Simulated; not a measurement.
# HgMnO3, HSE06: a self-consistent calculation at fixed positions

Program: an electronic-structure code (development build), plane waves with its own PAW datasets. The cell is a known structure type with other elements put in, at an estimated volume. It was generated, and needn't be a real material.

## Input

Lengths are in Å, energies in eV and positions fractional. Keys for the starting density, mixing and convergence are left out.

```yaml
crystal:
  lattice:
    - [3.87268187, 0.0, 0.0]
    - [0.0, 3.87268187, 0.0]
    - [0.0, 0.0, 3.87268187]
  atoms:
    - { symbol: Hg, position: [0.0, 0.0, 0.0] }
    - { symbol: Mn, position: [0.5, 0.5, 0.5], spin: 3.15 }
    - { symbol: O, position: [0.0, 0.5, 0.5] }
    - { symbol: O, position: [0.5, 0.0, 0.5] }
    - { symbol: O, position: [0.5, 0.5, 0.0] }
  symmetry: { detect: false, time_reversal: true }
kpoints:
  mp_grid: { grid: [3, 3, 3], shift: [0, 0, 0] }
magnetization:
  spin_polarized: true
scf:
  occupations: { method: fermi_dirac, width: 0.0204 }
hamiltonian:
  pseudopotentials: { kind: paw }
  xc: hse06
basis:
  ecutwfc: 420
```

## Result

The hybrid ran on the mesh above. Its free energy and density were then corrected to a 5×5×5 mesh, by adding the change that a PBE run showed between the two meshes.

- Free energy: -19412.3001 eV per cell, -3882.4600 eV per atom (its zero depends on the PAW datasets)
- Valence electrons: 53
- k-points at the start of the run: 14
- Spin: collinear
- Total spin moment of the cell: about 3.7 μB

Electrons near each atom are the smooth valence density's integral over a sphere (radii in Å: Hg 1.40, Mn 1.40, O 0.95). The spheres may overlap, only waves up to 11 Å⁻¹ are summed, and the values aren't ionic charges. The spin moments are the program's own, from other spheres that don't overlap.

| Atom | Electrons | Spin moment, μB |
|---|---|---|
| Hg 1 | 18.16 | 0.01 |
| Mn 2 | 15.33 | 2.89 |
| O 3 | 5.63 | 0.20 |
| O 4 | 5.63 | 0.20 |
| O 5 | 5.66 | -0.03 |

Long-wave Fourier components of the smooth valence density, as its integral over the cell times exp(-iG·r), in electrons:

| h k l | d, Å | Re | Im |
|---|---|---|---|
| 0 0 1 | 3.873 | -1.76 | 0.00 |
| 0 1 0 | 3.873 | -1.89 | 0.00 |
| 1 0 0 | 3.873 | -1.89 | 0.00 |
| 0 1 1 | 2.738 | 16.9 | 0.00 |
| 0 1 -1 | 2.738 | 16.9 | 0.00 |
| 1 0 1 | 2.738 | 16.9 | 0.00 |
| 1 0 -1 | 2.738 | 16.9 | 0.00 |
| 1 1 0 | 2.738 | 16.9 | 0.00 |
| 1 -1 0 | 2.738 | 16.9 | 0.00 |
| 1 1 1 | 2.236 | 11.4 | 0.00 |
| 1 1 -1 | 2.236 | 11.4 | 0.00 |
| 1 -1 1 | 2.236 | 11.4 | 0.00 |
| 1 -1 -1 | 2.236 | 11.4 | 0.00 |
| 0 0 2 | 1.936 | 23.2 | 0.00 |

This state isn't known to be the ground state.
